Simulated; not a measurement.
# S2F2Nd2, PBE +U with spin-orbit coupling: a self-consistent calculation at fixed positions

Program: an electronic-structure code (development build), plane waves with its own PAW datasets. The cell is a known structure type with other elements put in, at an estimated volume. It was generated, and needn't be a real material.

## Input

Lengths are in Å, energies in eV and positions fractional. Keys for the starting density, mixing and convergence are left out.

```yaml
crystal:
  lattice:
    - [3.894566, 0.0, 0.0]
    - [0.0, 3.894566, 0.0]
    - [0.0, 0.0, 6.968972]
  atoms:
    - { symbol: S, position: [0.25, 0.25, 0.645] }
    - { symbol: S, position: [0.75, 0.75, 0.355] }
    - { symbol: F, position: [0.75, 0.25, 0.0] }
    - { symbol: F, position: [0.25, 0.75, 0.0] }
    - { symbol: Nd, position: [0.25, 0.25, 0.2295], spin: 3, spin_axis: [-0.12279, 0.93723, -0.32639] }
    - { symbol: Nd, position: [0.75, 0.75, 0.7705], spin: 3, spin_axis: [-0.12279, 0.93723, -0.32639] }
kpoints:
  mp_grid: { grid: [5, 5, 3], shift: [0.5, 0.5, 0.0] }
magnetization:
  noncollinear: true
  spin_orbit: true
scf:
  occupations: { method: cold, width: 0.1385 }
hamiltonian:
  pseudopotentials: { kind: paw_fr }
  xc: pbe
  hubbard:
    projectors: all-electron-ortho-atomic
    sites: [{ species: Nd, l: f, u_eff: 4.34 }]
basis:
  ecutwfc: 420
```

## Result

- Free energy: -18108.1155 eV per cell, -3018.0192 eV per atom (its zero depends on the PAW datasets)
- Energy extrapolated to zero smearing: -18108.1155 eV per cell
- Valence electrons: 54
- k-points at the start of the run: 38
- Spin: spinor wavefunctions
- Total spin moment of the cell: about (-3.8, 4.3, 0.3) μB

Electrons near each atom are the smooth valence density's integral over a sphere (radii in Å: S 1.32, F 0.96, Nd 1.40). The spheres may overlap, only waves up to 11 Å⁻¹ are summed, and the values aren't ionic charges. The spin moments are the program's own, under a smooth weight round each atom that overlaps its neighbours', so an atom can show some of a neighbour's spin and they needn't add up to the total.

| Atom | Electrons | Spin moment (x, y, z), μB |
|---|---|---|
| S 1 | 5.44 | 0.02, -0.02, 0.00 |
| S 2 | 5.44 | 0.02, -0.02, 0.00 |
| F 3 | 6.73 | -0.02, 0.03, 0.00 |
| F 4 | 6.73 | -0.02, 0.03, 0.00 |
| Nd 5 | 11.38 | -1.76, 2.03, 0.16 |
| Nd 6 | 11.38 | -1.76, 2.03, 0.16 |

Eigenvalues of the Hubbard occupation matrices (spin and orbital together):

- Nd 5 4f: 0.01 0.01 0.01 0.01 0.02 0.02 0.02 0.02 0.02 0.02 0.02 0.99 0.99 0.99
- Nd 6 4f: 0.01 0.01 0.01 0.01 0.02 0.02 0.02 0.02 0.02 0.02 0.02 0.99 0.99 0.99

Long-wave Fourier components of the smooth valence density, as its integral over the cell times exp(-iG·r), in electrons:

| h k l | d, Å | Re | Im |
|---|---|---|---|
| 0 0 1 | 6.969 | 9.94 | 0.00 |
| 0 0 2 | 3.485 | -4.86 | 0.00 |
| 0 1 1 | 3.400 | -9.64 | 0.00 |
| 0 1 -1 | 3.400 | 9.64 | 0.00 |
| 1 0 1 | 3.400 | -9.64 | 0.00 |
| 1 0 -1 | 3.400 | 9.64 | 0.00 |
| 1 1 0 | 2.754 | -5.73 | 0.00 |
| 1 -1 0 | 2.754 | 5.73 | 0.00 |
| 0 1 2 | 2.597 | -6.57 | 0.00 |
| 0 1 -2 | 2.597 | 6.57 | 0.00 |
| 1 0 2 | 2.597 | -6.57 | 0.00 |
| 1 0 -2 | 2.597 | 6.57 | 0.00 |
| 1 1 1 | 2.561 | 11.0 | 0.00 |
| 1 1 -1 | 2.561 | 11.0 | 0.00 |

This state isn't known to be the ground state. An open f shell has many self-consistent states, and a run often ends in a higher one.
